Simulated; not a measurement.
# Cr2Fe2O6, PBE +U: a self-consistent calculation at fixed positions

Program: an electronic-structure code (development build), plane waves with its own PAW datasets. The cell matches entry 2107479 of the Crystallography Open Database, at 0.968 times its volume per atom.

## Input

Lengths are in Å, energies in eV and positions fractional. Keys for the starting density, mixing and convergence are left out.

```yaml
crystal:
  lattice:
    - [2.5111904, 1.44983284, 4.60396119]
    - [-2.5111904, 1.44983284, 4.60396119]
    - [0.0, -2.89967557, 4.60396119]
  atoms:
    - { symbol: Cr, position: [0.35412, 0.35412, 0.35412], spin: 3.0 }
    - { symbol: Cr, position: [0.64588, 0.64588, 0.64588], spin: 3.0 }
    - { symbol: Fe, position: [0.14523, 0.14523, 0.14523], spin: 4.0 }
    - { symbol: Fe, position: [0.85477, 0.85477, 0.85477], spin: 4.0 }
    - { symbol: O, position: [0.55162, 0.93892, 0.26852], spin: 0.0 }
    - { symbol: O, position: [0.26852, 0.55162, 0.93892], spin: 0.0 }
    - { symbol: O, position: [0.93892, 0.26852, 0.55162], spin: 0.0 }
    - { symbol: O, position: [0.44838, 0.06108, 0.73148], spin: 0.0 }
    - { symbol: O, position: [0.73148, 0.44838, 0.06108], spin: 0.0 }
    - { symbol: O, position: [0.06108, 0.73148, 0.44838], spin: 0.0 }
kpoints:
  mp_grid: { grid: [4, 4, 4], shift: [0.5, 0.5, 0.5] }
magnetization:
  spin_polarized: true
scf:
  occupations: { method: fermi_dirac, width: 0.0513 }
hamiltonian:
  pseudopotentials: { kind: paw }
  xc: pbe
  hubbard:
    projectors: all-electron-ortho-atomic
    sites: [{ species: Fe, l: d, u_eff: 1.43 }]
basis:
  ecutwfc: 420
```

## Result

- Free energy: -19120.9099 eV per cell, -1912.0910 eV per atom (its zero depends on the PAW datasets)
- Energy extrapolated to zero smearing: -19120.9026 eV per cell
- Valence electrons: 96
- k-points at the start of the run: 32 (the crystal's symmetry wasn't imposed)
- Spin: collinear
- Total spin moment of the cell: about 4.0 μB

Electrons near each atom are the smooth valence density's integral over a sphere (radii in Å: Cr 1.40, Fe 1.40, O 0.95). The spheres may overlap, only waves up to 11 Å⁻¹ are summed, and the values aren't ionic charges. The spin moments are the program's own, from other spheres that don't overlap.

| Atom | Electrons | Spin moment, μB |
|---|---|---|
| Cr 1 | 14.31 | -1.98 |
| Cr 2 | 14.31 | -1.98 |
| Fe 3 | 15.61 | 3.64 |
| Fe 4 | 15.61 | 3.64 |
| O 5 | 5.73 | 0.16 |
| O 6 | 5.73 | 0.16 |
| O 7 | 5.73 | 0.16 |
| O 8 | 5.73 | 0.16 |
| O 9 | 5.73 | 0.16 |
| O 10 | 5.73 | 0.16 |

Long-wave Fourier components of the smooth valence density, as the integral over the cell of the density times exp(-iG·r), in electrons:

| h k l | d, Å | Re | Im |
|---|---|---|---|
| 1 1 1 | 4.604 | -1.73 | 0.00 |
| 0 0 1 | 4.149 | 1.07 | 0.00 |
| 0 1 0 | 4.149 | 1.07 | 0.00 |
| 1 0 0 | 4.149 | 1.07 | 0.00 |
| 1 0 1 | 3.680 | -14.6 | 0.00 |
| 0 1 1 | 3.680 | -14.6 | 0.00 |
| 1 1 0 | 3.680 | -14.6 | 0.00 |
| 1 1 2 | 2.704 | -30.9 | 0.00 |
| 2 1 1 | 2.704 | -30.9 | 0.00 |
| 1 2 1 | 2.704 | -30.9 | 0.00 |
| 1 -1 0 | 2.511 | 25.2 | 0.00 |
| 0 1 -1 | 2.511 | 25.2 | 0.00 |
| 1 0 -1 | 2.511 | 25.2 | 0.00 |
| 2 1 2 | 2.332 | -0.10 | 0.00 |

This state isn't known to be the ground state.
